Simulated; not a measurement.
# Co4C2OClS3, LDA: a self-consistent calculation at fixed positions

Program: an electronic-structure code (development build), plane waves with its own PAW datasets. The cell is a stack of two films. It was generated, and needn't be a real material.

## Input

Lengths are in Å, energies in eV and positions fractional. Keys for the starting density, mixing and convergence are left out.

```yaml
crystal:
  lattice:
    - [4.32123, -0.025995, 0.014505]
    - [-0.026219, 4.351767, -0.002342]
    - [0.02549, -0.004081, 7.641736]
  atoms:
    - { symbol: Co, position: [0.536533, 0.822403, 0.092034], spin: 3.0 }
    - { symbol: Co, position: [0.047613, 0.59936, 0.278679], spin: -3.0 }
    - { symbol: Co, position: [0.066635, 0.123712, 0.084191], spin: 3.0 }
    - { symbol: Co, position: [0.551571, 0.335679, 0.281058], spin: -3.0 }
    - { symbol: C, position: [0.807442, 0.473761, 0.092602], spin: 0.0 }
    - { symbol: C, position: [0.322837, 0.960695, 0.274255], spin: 0.0 }
    - { symbol: O, position: [0.40348, 0.819819, 0.804121], spin: 0.0 }
    - { symbol: Cl, position: [0.909836, 0.307632, 0.514911], spin: 0.0 }
    - { symbol: S, position: [0.409599, 0.321578, 0.804444], spin: 0.0 }
    - { symbol: S, position: [0.407302, 0.80414, 0.508828], spin: 0.0 }
    - { symbol: S, position: [0.897856, 0.818785, 0.804634], spin: 0.0 }
kpoints:
  mp_grid: { grid: [4, 4, 3], shift: [0.0, 0.5, 0.0] }
magnetization:
  spin_polarized: true
scf:
  occupations: { method: gaussian, width: 0.1942 }
hamiltonian:
  pseudopotentials: { kind: paw }
  xc: lda
basis:
  ecutwfc: 420
```

## Result

- Free energy: -24935.7638 eV per cell, -2266.8876 eV per atom (its zero depends on the PAW datasets)
- Energy extrapolated to zero smearing: -24935.6559 eV per cell
- Valence electrons: 107
- k-points at the start of the run: 24
- Spin: collinear
- Total spin moment of the cell: about -3.3 μB

Electrons near each atom are the smooth valence density's integral over a sphere (radii in Å: Co 1.39, C 1.06, O 0.95, Cl 1.28, S 1.32). The spheres may overlap, only waves up to 11 Å⁻¹ are summed, and the values aren't ionic charges. The spin moments are the program's own, from other spheres that don't overlap.

| Atom | Electrons | Spin moment, μB |
|---|---|---|
| Co 1 | 17.25 | -0.86 |
| Co 2 | 17.31 | -0.51 |
| Co 3 | 16.98 | -0.66 |
| Co 4 | 17.17 | -0.90 |
| C 5 | 3.83 | 0.07 |
| C 6 | 4.04 | 0.04 |
| O 7 | 5.46 | -0.03 |
| Cl 8 | 6.19 | -0.07 |
| S 9 | 4.93 | -0.03 |
| S 10 | 5.17 | -0.04 |
| S 11 | 5.01 | -0.01 |

Long-wave Fourier components of the smooth valence density, as its integral over the cell times exp(-iG·r), in electrons:

| h k l | d, Å | Re | Im |
|---|---|---|---|
| 0 0 1 | 7.642 | 17.8 | -38.0 |
| 0 1 0 | 4.351 | -0.94 | 2.72 |
| 1 0 0 | 4.321 | -4.33 | -4.25 |
| 0 0 2 | 3.821 | -16.3 | -10.3 |
| 0 1 -1 | 3.783 | 20.6 | -5.59 |
| 0 1 1 | 3.780 | 10.1 | 15.0 |
| 1 0 1 | 3.772 | -1.04 | -3.20 |
| 1 0 -1 | 3.751 | -1.82 | 0.94 |
| 1 -1 0 | 3.085 | -7.20 | -0.12 |
| 1 1 0 | 3.048 | -1.12 | -12.9 |
| 0 1 -2 | 2.873 | 16.1 | 13.5 |
| 1 0 2 | 2.872 | 7.12 | 0.69 |
| 0 1 2 | 2.870 | 17.9 | -15.7 |
| 1 -1 1 | 2.866 | 3.44 | 18.5 |

This state isn't known to be the ground state.
